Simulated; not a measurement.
# Ce2KO2, a composed functional: a self-consistent calculation at fixed positions

Program: an electronic-structure code (development build), plane waves with its own PAW datasets. The cell is a known structure type with other elements put in, then strained and with its atoms displaced. It was generated, and needn't be a real material.

## Input

Lengths are in Å, energies in eV and positions fractional. Keys for the starting density, mixing and convergence are left out.

```yaml
crystal:
  lattice:
    - [0.000989, 4.144214, -0.000421]
    - [4.14515, 0.000989, -3.9e-05]
    - [2.073136, 2.073318, -7.058804]
  atoms:
    - { symbol: Ce, position: [0.364417, 0.339995, 0.29436] }
    - { symbol: Ce, position: [0.662624, 0.663899, 0.721483] }
    - { symbol: K, position: [0.98951, 0.011263, 0.02101] }
    - { symbol: O, position: [0.264613, 0.712919, 0.511144] }
    - { symbol: O, position: [0.742805, 0.246661, 0.510283] }
kpoints:
  mp_grid: { grid: [3, 3, 2], shift: [0, 0, 0] }
magnetization:
  spin_polarized: false
scf:
  occupations: { method: fermi_dirac }
hamiltonian:
  pseudopotentials: { kind: paw }
  xc: { preset: r2scan0, exx: 0.069 }
basis:
  ecutwfc: 500
```

## Result

The hybrid ran on the mesh above. Its free energy and density were then corrected to a 5×5×3 mesh, by adding the change that an r2SCAN run showed between the two meshes.

- Free energy: -15859.6935 eV per cell, -3171.9387 eV per atom (its zero depends on the PAW datasets)
- Valence electrons: 45
- k-points at the start of the run: 10
- Spin: not polarised

Electrons near each atom are the smooth valence density's integral over a sphere (radii in Å: Ce 1.40, K 1.40, O 0.95). The spheres may overlap, only waves up to 11 Å⁻¹ are summed, and the values aren't ionic charges.

| Atom | Electrons |
|---|---|
| Ce 1 | 9.21 |
| Ce 2 | 9.19 |
| K 3 | 7.97 |
| O 4 | 5.59 |
| O 5 | 5.60 |

Long-wave Fourier components of the smooth valence density, as its integral over the cell times exp(-iG·r), in electrons:

| h k l | d, Å | Re | Im |
|---|---|---|---|
| 0 0 1 | 7.059 | -8.15 | -0.03 |
| 0 1 1 | 3.977 | -2.32 | -0.56 |
| 0 1 0 | 3.977 | -1.98 | -0.47 |
| 1 0 1 | 3.977 | -1.70 | 0.67 |
| 1 0 0 | 3.976 | -2.46 | 1.06 |
| 0 0 2 | 3.529 | 5.48 | -1.86 |
| 0 1 2 | 3.111 | 12.1 | -2.58 |
| 0 1 -1 | 3.110 | 15.3 | 0.88 |
| 1 0 2 | 3.110 | 12.9 | -2.50 |
| 1 0 -1 | 3.110 | 14.6 | 0.71 |
| 1 1 1 | 2.931 | 4.18 | -2.24 |
| 1 -1 0 | 2.930 | 4.54 | 1.36 |
| 1 1 2 | 2.707 | 12.2 | -1.32 |
| 1 1 0 | 2.707 | 9.96 | 1.15 |

This state isn't known to be the ground state.
